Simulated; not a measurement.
# O6Cr2, a composed functional: a self-consistent calculation at fixed positions

Program: an electronic-structure code (development build), plane waves with its own PAW datasets. The cell is strained, with displaced atoms. It was generated, and needn't be a real material.

## Input

Lengths are in Å, energies in eV and positions fractional. Keys for the starting density, mixing and convergence are left out.

```yaml
crystal:
  lattice:
    - [2.40693128, 4.38430503, 0.02748327]
    - [2.40090493, -4.38093233, -0.01348951]
    - [-0.01678141, -0.02749874, -5.92368589]
  atoms:
    - { symbol: O, position: [0.14092135, 0.44638706, 0.75368122] }
    - { symbol: O, position: [0.47648709, 0.1580325, 0.25022446] }
    - { symbol: Cr, position: [0.89492875, 0.09759307, 0.74042563] }
    - { symbol: Cr, position: [0.10629543, 0.90806451, 0.24422316] }
    - { symbol: O, position: [0.88301284, 0.89302839, 0.00501622] }
    - { symbol: O, position: [0.88161774, 0.88077286, 0.50115027] }
    - { symbol: O, position: [0.66242209, 0.21356453, 0.74736374] }
    - { symbol: O, position: [0.20362141, 0.65187076, 0.25019015] }
kpoints:
  mp_grid: { grid: [3, 3, 2], shift: [0, 0, 0] }
magnetization:
  spin_polarized: false
scf:
  occupations: { method: gaussian, width: 0.1447 }
hamiltonian:
  pseudopotentials: { kind: paw }
  xc: { exchange: pbesol, correlation: pbesol, exx: { coeff: 0.385 } }
basis:
  ecutwfc: 420
```

## Result

The hybrid ran on the mesh above. Its free energy and density were then corrected to a 4×4×3 mesh, by adding the change that a PBEsol run showed between the two meshes.

- Free energy: -10092.8015 eV per cell, -1261.6002 eV per atom (its zero depends on the PAW datasets)
- Valence electrons: 64
- k-points at the start of the run: 10
- Spin: not polarised

Electrons near each atom are the smooth valence density's integral over a sphere (radii in Å: O 0.95, Cr 1.40). The spheres may overlap, only waves up to 11 Å⁻¹ are summed, and the values aren't ionic charges.

| Atom | Electrons |
|---|---|
| O 1 | 5.81 |
| O 2 | 5.66 |
| Cr 3 | 16.74 |
| Cr 4 | 16.08 |
| O 5 | 5.72 |
| O 6 | 5.72 |
| O 7 | 5.73 |
| O 8 | 5.65 |

Long-wave Fourier components of the smooth valence density, as its integral over the cell times exp(-iG·r), in electrons:

| h k l | d, Å | Re | Im |
|---|---|---|---|
| 0 0 1 | 5.923 | -0.26 | -0.18 |
| 1 -1 0 | 4.383 | 3.34 | 0.56 |
| 1 0 0 | 4.218 | 21.6 | 1.70 |
| 0 1 0 | 4.213 | 21.8 | -0.36 |
| 1 -1 -1 | 3.539 | 24.7 | -0.43 |
| 1 -1 1 | 3.507 | -24.6 | -0.47 |
| 1 0 -1 | 3.451 | 17.7 | -4.63 |
| 0 1 -1 | 3.434 | -17.3 | 3.84 |
| 0 1 1 | 3.432 | 17.1 | -3.29 |
| 1 0 1 | 3.420 | -17.6 | 3.11 |
| 0 0 2 | 2.962 | -26.4 | -2.03 |
| 2 -1 0 | 2.498 | 5.90 | 13.6 |
| 1 -2 0 | 2.495 | 6.76 | -13.5 |
| 1 -1 -2 | 2.465 | 12.9 | 0.78 |

This state isn't known to be the ground state.
